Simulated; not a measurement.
# Cd2Cr4S8, a composed functional: a self-consistent calculation at fixed positions

Program: an electronic-structure code (development build), plane waves with its own PAW datasets. The cell is a known structure type with other elements put in, at an estimated volume. It was generated, and needn't be a real material.

## Input

Lengths are in Å, energies in eV and positions fractional. Keys for the starting density, mixing and convergence are left out.

```yaml
crystal:
  lattice:
    - [0.0, 5.191385, 5.191385]
    - [5.191385, 0.0, 5.191385]
    - [5.191385, 5.191385, 0.0]
  atoms:
    - { symbol: Cd, position: [0.0, 0.0, 0.0] }
    - { symbol: Cd, position: [0.25, 0.25, 0.25] }
    - { symbol: Cr, position: [0.625, 0.625, 0.625] }
    - { symbol: Cr, position: [0.125, 0.625, 0.625] }
    - { symbol: Cr, position: [0.625, 0.625, 0.125] }
    - { symbol: Cr, position: [0.625, 0.125, 0.625] }
    - { symbol: S, position: [0.3894, 0.3894, 0.3894] }
    - { symbol: S, position: [0.4182, 0.8606, 0.8606] }
    - { symbol: S, position: [0.3894, 0.3894, 0.8318] }
    - { symbol: S, position: [0.8606, 0.4182, 0.8606] }
    - { symbol: S, position: [0.8318, 0.3894, 0.3894] }
    - { symbol: S, position: [0.8606, 0.8606, 0.8606] }
    - { symbol: S, position: [0.3894, 0.8318, 0.3894] }
    - { symbol: S, position: [0.8606, 0.8606, 0.4182] }
kpoints:
  mp_grid: { grid: [3, 3, 3], shift: [0.0, 0.0, 0.0] }
magnetization:
  spin_polarized: false
scf:
  occupations: { method: fermi_dirac, width: 0.0155 }
  lower_state_search: "off"
hamiltonian:
  pseudopotentials: { kind: paw }
  xc: { exchange: { b88: 0.61, rpw86: 0.39 }, correlation: pbe }
basis:
  ecutwfc: 420
```

## Result

- Free energy: -37412.9882 eV per cell, -2672.3563 eV per atom (its zero depends on the PAW datasets)
- Energy extrapolated to zero smearing: -37412.9669 eV per cell
- Valence electrons: 144
- k-points at the start of the run: 4
- Spin: not polarised

Electrons near each atom are the smooth valence density's integral over a sphere (radii in Å: Cd 1.40, Cr 1.40, S 1.32). The spheres may overlap, only waves up to 11 Å⁻¹ are summed, and the values aren't ionic charges.

| Atom | Electrons |
|---|---|
| Cd 1 | 18.81 |
| Cd 2 | 18.81 |
| Cr 3 | 13.27 |
| Cr 4 | 13.27 |
| Cr 5 | 13.27 |
| Cr 6 | 13.27 |
| S 7 | 5.38 |
| S 8 | 5.38 |
| S 9 | 5.38 |
| S 10 | 5.38 |
| S 11 | 5.38 |
| S 12 | 5.38 |
| S 13 | 5.38 |
| S 14 | 5.38 |

Long-wave Fourier components of the smooth valence density, as its integral over the cell times exp(-iG·r), in electrons:

| h k l | d, Å | Re | Im |
|---|---|---|---|
| 0 0 1 | 5.995 | -3.50 | 3.50 |
| 0 1 0 | 5.995 | -3.50 | 3.50 |
| 1 0 0 | 5.995 | -3.50 | 3.50 |
| 1 1 1 | 5.995 | -3.50 | -3.50 |
| 0 1 -1 | 3.671 | 30.9 | 0.00 |
| 1 0 -1 | 3.671 | 30.9 | 0.00 |
| 1 1 2 | 3.671 | 30.9 | 0.00 |
| 1 2 1 | 3.671 | 30.9 | 0.00 |
| 1 -1 0 | 3.671 | 30.9 | 0.00 |
| 2 1 1 | 3.671 | 30.9 | 0.00 |
| 0 1 2 | 3.131 | 26.6 | 26.6 |
| 0 2 1 | 3.131 | 26.6 | 26.6 |
| 1 0 2 | 3.131 | 26.6 | 26.6 |
| 1 1 -1 | 3.131 | 26.6 | -26.6 |

This state isn't known to be the ground state.
